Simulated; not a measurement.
# Ga4DyLi, PBE: a self-consistent calculation at fixed positions

Program: an electronic-structure code (development build), plane waves with its own PAW datasets. The cell is a known structure type with other elements put in, then strained and with its atoms displaced. It was generated, and needn't be a real material.

## Input

Lengths are in Å, energies in eV and positions fractional. Keys for the starting density, mixing and convergence are left out.

```yaml
crystal:
  lattice:
    - [4.310328, 0.068158, 0.062344]
    - [-2.096137, 3.632446, 0.04985]
    - [0.099241, 0.148925, 6.798009]
  atoms:
    - { symbol: Ga, position: [0.662094, 0.324164, 0.212715] }
    - { symbol: Ga, position: [0.675153, 0.342594, 0.776305] }
    - { symbol: Ga, position: [0.348987, 0.672376, 0.31157] }
    - { symbol: Ga, position: [0.346833, 0.684466, 0.69083] }
    - { symbol: Dy, position: [0.012772, 0.99921, 0.007534] }
    - { symbol: Li, position: [0.00056, 0.991263, 0.493967] }
kpoints:
  mp_grid: { grid: [5, 5, 3], shift: [0.5, 0.5, 0.0] }
magnetization:
  spin_polarized: false
scf:
  occupations: { method: fermi_dirac }
  lower_state_search: "off"
hamiltonian:
  pseudopotentials: { kind: paw }
  xc: pbe
basis:
  ecutwfc: 420
```

## Result

- Free energy: -25941.3285 eV per cell, -4323.5547 eV per atom (its zero depends on the PAW datasets)
- Energy extrapolated to zero smearing: -25940.9452 eV per cell
- Valence electrons: 75
- k-points at the start of the run: 38
- Spin: not polarised

Electrons near each atom are the smooth valence density's integral over a sphere (radii in Å: Ga 1.40, Dy 1.40, Li 1.40). The spheres may overlap, only waves up to 11 Å⁻¹ are summed, and the values aren't ionic charges.

| Atom | Electrons |
|---|---|
| Ga 1 | 12.26 |
| Ga 2 | 12.20 |
| Ga 3 | 12.23 |
| Ga 4 | 12.24 |
| Dy 5 | 18.00 |
| Li 6 | 2.75 |

Long-wave Fourier components of the smooth valence density, as its integral over the cell times exp(-iG·r), in electrons:

| h k l | d, Å | Re | Im |
|---|---|---|---|
| 0 0 1 | 6.791 | 11.2 | -0.72 |
| 1 0 0 | 3.764 | -5.05 | -0.09 |
| 1 -1 0 | 3.664 | -3.61 | -1.05 |
| 0 1 0 | 3.663 | -2.34 | 0.93 |
| 0 0 2 | 3.396 | -16.2 | -2.18 |
| 1 0 1 | 3.360 | 13.4 | 8.07 |
| 0 1 1 | 3.284 | 11.9 | -10.9 |
| 1 0 -1 | 3.229 | 13.9 | 8.01 |
| 1 -1 1 | 3.227 | 13.3 | -11.6 |
| 1 -1 -1 | 3.221 | 12.2 | -9.17 |
| 0 1 -1 | 3.167 | 13.1 | -8.44 |
| 1 0 2 | 2.582 | 28.1 | -4.72 |
| 0 1 2 | 2.546 | 24.4 | 1.26 |
| 1 -1 2 | 2.493 | 24.5 | 1.58 |

This state isn't known to be the ground state.
